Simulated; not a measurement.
# B3LaCa4N6, PBE: a self-consistent calculation at fixed positions

Program: an electronic-structure code (development build), plane waves with its own PAW datasets. The cell is a known structure type with other elements put in, then strained and with its atoms displaced. It was generated, and needn't be a real material.

## Input

Lengths are in Å, energies in eV and positions fractional. Keys for the starting density, mixing and convergence are left out.

```yaml
crystal:
  lattice:
    - [-3.523009, 3.715183, 3.597243]
    - [3.635862, -3.761034, 3.755947]
    - [3.608543, 3.846567, -3.643094]
  atoms:
    - { symbol: B, position: [0.98932, 0.480662, 0.474705] }
    - { symbol: B, position: [0.505306, 0.978705, 0.503811] }
    - { symbol: B, position: [0.530037, 0.516884, 0.008662] }
    - { symbol: La, position: [0.989834, 0.00283, 0.011347] }
    - { symbol: Ca, position: [0.481167, 0.488829, 0.472069] }
    - { symbol: Ca, position: [0.504443, 0.003576, 0.003672] }
    - { symbol: Ca, position: [0.998315, 0.981753, 0.535012] }
    - { symbol: Ca, position: [0.037199, 0.507757, 0.994715] }
    - { symbol: "N", position: [0.975797, 0.299585, 0.290542] }
    - { symbol: "N", position: [0.321742, 0.995155, 0.288974] }
    - { symbol: "N", position: [0.994369, 0.719964, 0.699987] }
    - { symbol: "N", position: [0.680525, 0.981922, 0.675616] }
    - { symbol: "N", position: [0.318054, 0.322557, 0.989108] }
    - { symbol: "N", position: [0.690059, 0.690068, 0.002589] }
kpoints:
  mp_grid: { grid: [4, 4, 4], shift: [0.5, 0.5, 0.0] }
magnetization:
  spin_polarized: false
scf:
  occupations: { method: fermi_dirac }
  lower_state_search: "off"
hamiltonian:
  pseudopotentials: { kind: paw }
  xc: pbe
basis:
  ecutwfc: 420
```

## Result

- Free energy: -16298.7161 eV per cell, -1164.1940 eV per atom (its zero depends on the PAW datasets)
- Energy extrapolated to zero smearing: -16298.6298 eV per cell
- Valence electrons: 90
- k-points at the start of the run: 32
- Spin: not polarised

Electrons near each atom are the smooth valence density's integral over a sphere (radii in Å: B 1.15, La 1.40, Ca 1.40, N 1.02). The spheres may overlap, only waves up to 11 Å⁻¹ are summed, and the values aren't ionic charges.

| Atom | Electrons |
|---|---|
| B 1 | 3.83 |
| B 2 | 3.89 |
| B 3 | 4.47 |
| La 4 | 8.95 |
| Ca 5 | 8.49 |
| Ca 6 | 8.56 |
| Ca 7 | 8.61 |
| Ca 8 | 8.51 |
| N 9 | 5.29 |
| N 10 | 4.89 |
| N 11 | 4.90 |
| N 12 | 5.20 |
| N 13 | 5.04 |
| N 14 | 5.28 |

Long-wave Fourier components of the smooth valence density, as its integral over the cell times exp(-iG·r), in electrons:

| h k l | d, Å | Re | Im |
|---|---|---|---|
| 0 1 -1 | 5.304 | 8.29 | -3.17 |
| 0 0 1 | 5.291 | 9.30 | -0.72 |
| 0 1 0 | 5.240 | 8.68 | 1.68 |
| 1 0 0 | 5.236 | 6.99 | -0.43 |
| 1 -1 0 | 5.169 | 8.39 | 1.92 |
| 1 0 -1 | 5.080 | 7.30 | -3.88 |
| 1 -1 1 | 3.780 | -4.94 | 3.18 |
| 1 1 -1 | 3.675 | -4.31 | 0.56 |
| 1 -1 -1 | 3.620 | -6.07 | -0.88 |
| 1 0 1 | 3.077 | -6.31 | 1.19 |
| 0 1 -2 | 3.070 | -8.86 | 8.01 |
| 1 -2 1 | 3.054 | -7.25 | 2.01 |
| 0 2 -1 | 3.040 | -4.42 | -3.18 |
| 1 1 0 | 3.038 | -6.53 | 3.16 |

This state isn't known to be the ground state.
